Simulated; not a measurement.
# Mg2Na2As2, PBE: a self-consistent calculation at fixed positions

Program: an electronic-structure code (development build), plane waves with its own PAW datasets. The cell is a known structure type with other elements put in, at an estimated volume. It was generated, and needn't be a real material.

## Input

Lengths are in Å, energies in eV and positions fractional. Keys for the starting density, mixing and convergence are left out.

```yaml
crystal:
  lattice:
    - [4.547929, 0.0, 0.0]
    - [0.0, 4.547929, 0.0]
    - [0.0, 0.0, 7.467478]
  atoms:
    - { symbol: Mg, position: [0.0, 0.0, 0.0] }
    - { symbol: Mg, position: [0.5, 0.5, 0.0] }
    - { symbol: Na, position: [0.5, 0.0, 0.63839] }
    - { symbol: Na, position: [0.0, 0.5, 0.36161] }
    - { symbol: As, position: [0.5, 0.0, 0.22429] }
    - { symbol: As, position: [0.0, 0.5, 0.77571] }
kpoints:
  mp_grid: { grid: [4, 4, 3], shift: [0.5, 0.5, 0.0] }
magnetization:
  spin_polarized: false
scf:
  occupations: { method: fermi_dirac, width: 0.0183 }
  lower_state_search: "off"
hamiltonian:
  pseudopotentials: { kind: paw }
  xc: pbe
basis:
  ecutwfc: 420
```

## Result

- Free energy: -16536.4286 eV per cell, -2756.0714 eV per atom (its zero depends on the PAW datasets)
- Energy extrapolated to zero smearing: -16536.4286 eV per cell
- Valence electrons: 68
- k-points at the start of the run: 6
- Spin: not polarised

Electrons near each atom are the smooth valence density's integral over a sphere (radii in Å: Mg 1.40, Na 1.40, As 1.40). The spheres may overlap, only waves up to 11 Å⁻¹ are summed, and the values aren't ionic charges.

| Atom | Electrons |
|---|---|
| Mg 1 | 8.88 |
| Mg 2 | 8.88 |
| Na 3 | 8.18 |
| Na 4 | 8.18 |
| As 5 | 14.00 |
| As 6 | 14.00 |

Long-wave Fourier components of the smooth valence density, as its integral over the cell times exp(-iG·r), in electrons:

| h k l | d, Å | Re | Im |
|---|---|---|---|
| 0 0 1 | 7.468 | 12.2 | 0.00 |
| 0 1 1 | 3.884 | 0.00 | -12.1 |
| 0 1 -1 | 3.884 | 0.00 | 12.1 |
| 1 0 1 | 3.884 | 0.00 | 12.1 |
| 1 0 -1 | 3.884 | 0.00 | -12.1 |
| 0 0 2 | 3.734 | -8.81 | 0.00 |
| 1 1 0 | 3.216 | -20.2 | 0.00 |
| 1 -1 0 | 3.216 | -20.2 | 0.00 |
| 1 1 1 | 2.954 | 19.3 | 0.00 |
| 1 1 -1 | 2.954 | 19.3 | 0.00 |
| 1 -1 1 | 2.954 | 19.3 | 0.00 |
| 1 -1 -1 | 2.954 | 19.3 | 0.00 |
| 0 1 2 | 2.886 | 0.00 | -19.2 |
| 0 1 -2 | 2.886 | 0.00 | 19.2 |

This state isn't known to be the ground state.
